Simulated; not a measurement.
# CuZr2Sb3, r2SCAN with spin-orbit coupling: a self-consistent calculation at fixed positions

Program: an electronic-structure code (development build), plane waves with its own PAW datasets. The cell is strained, with displaced atoms. It was generated, and needn't be a real material.

## Input

Lengths are in Å, energies in eV and positions fractional. Keys for the starting density, mixing and convergence are left out.

```yaml
crystal:
  lattice:
    - [3.941845, 0.000659, 3.0e-06]
    - [0.000659, 3.943243, -0.000822]
    - [6.0e-06, -0.001815, 8.707161]
  atoms:
    - { symbol: Cu, position: [0.021165, 0.014611, 0.979776], spin: 1, spin_axis: [0.0, -0.00021, 1.0] }
    - { symbol: Zr, position: [0.023266, 0.480341, 0.721813] }
    - { symbol: Zr, position: [0.559913, 0.972882, 0.268887] }
    - { symbol: Sb, position: [0.521229, 0.540089, 0.000952] }
    - { symbol: Sb, position: [0.995429, 0.508816, 0.375489] }
    - { symbol: Sb, position: [0.509658, 0.010675, 0.630509] }
kpoints:
  mp_grid: { grid: [5, 5, 2], shift: [0.5, 0.5, 0.5] }
magnetization:
  noncollinear: true
  spin_orbit: true
scf:
  occupations: { method: gaussian, width: 0.0637 }
hamiltonian:
  pseudopotentials: { kind: paw_fr }
  xc: r2scan
basis:
  ecutwfc: 500
```

## Result

- Free energy: -34477.1331 eV per cell, -5746.1889 eV per atom (its zero depends on the PAW datasets)
- Energy extrapolated to zero smearing: -34477.1314 eV per cell
- Valence electrons: 88
- k-points at the start of the run: 50
- Spin: spinor wavefunctions, with every site's spin moment under 0.01 μB

Electrons near each atom are the smooth valence density's integral over a sphere (radii in Å: Cu 1.40, Zr 1.40, Sb 1.40). The spheres may overlap, only waves up to 11 Å⁻¹ are summed, and the values aren't ionic charges.

| Atom | Electrons |
|---|---|
| Cu 1 | 18.44 |
| Zr 2 | 9.99 |
| Zr 3 | 10.00 |
| Sb 4 | 13.19 |
| Sb 5 | 13.32 |
| Sb 6 | 13.32 |

Long-wave Fourier components of the smooth valence density, as its integral over the cell times exp(-iG·r), in electrons:

| h k l | d, Å | Re | Im |
|---|---|---|---|
| 0 0 1 | 8.707 | 9.51 | 2.52 |
| 0 0 2 | 4.354 | 10.9 | 3.15 |
| 0 1 0 | 3.943 | 5.49 | 1.44 |
| 1 0 0 | 3.942 | 5.76 | 1.98 |
| 0 1 -1 | 3.593 | 3.13 | -1.70 |
| 0 1 1 | 3.591 | 9.49 | 4.07 |
| 1 0 1 | 3.591 | 8.19 | -0.66 |
| 1 0 -1 | 3.591 | 0.91 | -2.25 |
| 0 1 -2 | 2.923 | 5.88 | 11.0 |
| 1 0 2 | 2.922 | 5.70 | 15.9 |
| 1 0 -2 | 2.922 | 5.81 | -19.9 |
| 0 1 2 | 2.922 | 3.51 | -9.72 |
| 0 0 3 | 2.902 | 39.7 | 4.91 |
| 1 1 0 | 2.788 | -5.69 | -3.79 |

This state isn't known to be the ground state.
